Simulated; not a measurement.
# Fe2S2, PBE +U: a self-consistent calculation at fixed positions

Program: an electronic-structure code (development build), plane waves with its own PAW datasets. The cell is a known structure type with other elements put in, at an estimated volume. It was generated, and needn't be a real material.

## Input

Lengths are in Å, energies in eV and positions fractional. Keys for the starting density, mixing and convergence are left out.

```yaml
crystal:
  lattice:
    - [5.19781426, 2.59890713, 2.59890713]
    - [2.59890713, 5.19781426, 2.59890713]
    - [2.59890713, 2.59890713, 5.19781426]
  atoms:
    - { symbol: Fe, position: [0.0, 0.0, 0.0], spin: 4.0 }
    - { symbol: Fe, position: [0.5, 0.5, 0.5], spin: -4.0 }
    - { symbol: S, position: [0.25, 0.25, 0.25] }
    - { symbol: S, position: [0.75, 0.75, 0.75] }
kpoints:
  mp_grid: { grid: [6, 6, 6], shift: [0.0, 0.0, 0.0] }
magnetization:
  spin_polarized: true
scf:
  occupations: { method: fermi_dirac, width: 0.0347 }
hamiltonian:
  pseudopotentials: { kind: paw }
  xc: pbe
  hubbard:
    projectors: all-electron-ortho-atomic
    sites: [{ species: Fe, l: d, u_eff: 4.97 }]
basis:
  ecutwfc: 420
```

## Result

- Free energy: -10762.8228 eV per cell, -2690.7057 eV per atom (its zero depends on the PAW datasets)
- Energy extrapolated to zero smearing: -10762.8228 eV per cell
- Valence electrons: 44
- k-points at the start of the run: 112 (the crystal's symmetry wasn't imposed)
- Spin: collinear
- Total spin moment of the cell: about 0.0 μB

Electrons near each atom are the smooth valence density's integral over a sphere (radii in Å: Fe 1.40, S 1.32). The spheres may overlap, only waves up to 11 Å⁻¹ are summed, and the values aren't ionic charges. The spin moments are the program's own, from other spheres that don't overlap.

| Atom | Electrons | Spin moment, μB |
|---|---|---|
| Fe 1 | 14.94 | 3.57 |
| Fe 2 | 14.94 | -3.57 |
| S 3 | 5.43 | 0.00 |
| S 4 | 5.43 | 0.00 |

Long-wave Fourier components of the smooth valence density, as the integral over the cell of the density times exp(-iG·r), in electrons:

| h k l | d, Å | Re | Im |
|---|---|---|---|
| 0 0 1 | 3.134 | 0.09 | 0.00 |
| 1 0 0 | 3.134 | -0.09 | 0.00 |
| 0 1 1 | 3.001 | 17.2 | 0.00 |
| 1 0 1 | 3.001 | 17.3 | 0.00 |
| 1 1 0 | 3.001 | 17.2 | 0.00 |
| 2 2 2 | 3.001 | 17.1 | 0.00 |
| 1 1 2 | 2.599 | 24.6 | 0.00 |
| 1 2 1 | 2.599 | 24.6 | 0.00 |
| 2 1 1 | 2.599 | 24.6 | 0.00 |
| 1 2 2 | 2.385 | -0.09 | 0.00 |
| 2 2 1 | 2.385 | 0.09 | 0.00 |
| 3 2 2 | 2.001 | -0.12 | 0.00 |
| 2 2 3 | 2.001 | 0.13 | 0.00 |
| 3 2 3 | 1.838 | 16.5 | 0.00 |

This state isn't known to be the ground state.
